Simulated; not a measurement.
# Lu2Sr2Cu2Br6, r2SCAN: a self-consistent calculation at fixed positions

Program: an electronic-structure code (development build), plane waves with its own PAW datasets. The cell is a known structure type with other elements put in, at an estimated volume. It was generated, and needn't be a real material.

## Input

Lengths are in Å, energies in eV and positions fractional. Keys for the starting density, mixing and convergence are left out.

```yaml
crystal:
  lattice:
    - [4.190645, 0.0, 0.0]
    - [2.095322, -6.93812, 0.0]
    - [0.0, 0.0, -10.736984]
  atoms:
    - { symbol: Lu, position: [0.0, 0.0, 0.0] }
    - { symbol: Lu, position: [0.0, 0.0, 0.5] }
    - { symbol: Sr, position: [0.74784, 0.50432, 0.75] }
    - { symbol: Sr, position: [0.25216, 0.49568, 0.25] }
    - { symbol: Cu, position: [0.47066, 0.05868, 0.75] }
    - { symbol: Cu, position: [0.52934, 0.94132, 0.25] }
    - { symbol: Br, position: [0.36458, 0.27084, 0.9363] }
    - { symbol: Br, position: [0.63542, 0.72916, 0.4363] }
    - { symbol: Br, position: [0.63542, 0.72916, 0.0637] }
    - { symbol: Br, position: [0.36458, 0.27084, 0.5637] }
    - { symbol: Br, position: [0.0758, 0.8484, 0.75] }
    - { symbol: Br, position: [0.9242, 0.1516, 0.25] }
kpoints:
  mp_grid: { grid: [5, 3, 2], shift: [0.5, 0.0, 0.5] }
magnetization:
  spin_polarized: false
scf:
  occupations: { method: fermi_dirac }
  lower_state_search: "off"
hamiltonian:
  pseudopotentials: { kind: paw }
  xc: r2scan
basis:
  ecutwfc: 500
```

## Result

- Free energy: -66625.5366 eV per cell, -5552.1281 eV per atom (its zero depends on the PAW datasets)
- Energy extrapolated to zero smearing: -66625.3652 eV per cell
- Valence electrons: 150
- k-points at the start of the run: 8
- Spin: not polarised

Electrons near each atom are the smooth valence density's integral over a sphere (radii in Å: Lu 1.40, Sr 1.40, Cu 1.40, Br 1.40). The spheres may overlap, only waves up to 11 Å⁻¹ are summed, and the values aren't ionic charges.

| Atom | Electrons |
|---|---|
| Lu 1 | 22.85 |
| Lu 2 | 22.85 |
| Sr 3 | 7.99 |
| Sr 4 | 7.99 |
| Cu 5 | 18.51 |
| Cu 6 | 18.51 |
| Br 7 | 6.19 |
| Br 8 | 6.19 |
| Br 9 | 6.19 |
| Br 10 | 6.19 |
| Br 11 | 6.25 |
| Br 12 | 6.25 |

Long-wave Fourier components of the smooth valence density, as its integral over the cell times exp(-iG·r), in electrons:

| h k l | d, Å | Re | Im |
|---|---|---|---|
| 0 1 0 | 6.938 | 66.6 | 0.00 |
| 0 1 1 | 5.827 | 11.8 | 0.00 |
| 0 1 -1 | 5.827 | -11.8 | 0.00 |
| 0 0 2 | 5.369 | -1.91 | 0.00 |
| 0 1 2 | 4.246 | 15.4 | 0.00 |
| 0 1 -2 | 4.246 | 15.4 | 0.00 |
| 1 0 0 | 4.012 | 3.70 | 0.00 |
| 1 1 0 | 4.012 | 3.70 | 0.00 |
| 1 0 1 | 3.758 | 2.57 | 0.00 |
| 1 0 -1 | 3.758 | -2.57 | 0.00 |
| 1 1 1 | 3.758 | -2.57 | 0.00 |
| 1 1 -1 | 3.758 | 2.57 | 0.00 |
| 0 2 0 | 3.469 | 54.3 | 0.00 |
| 0 2 1 | 3.301 | 13.4 | 0.00 |

This state isn't known to be the ground state.
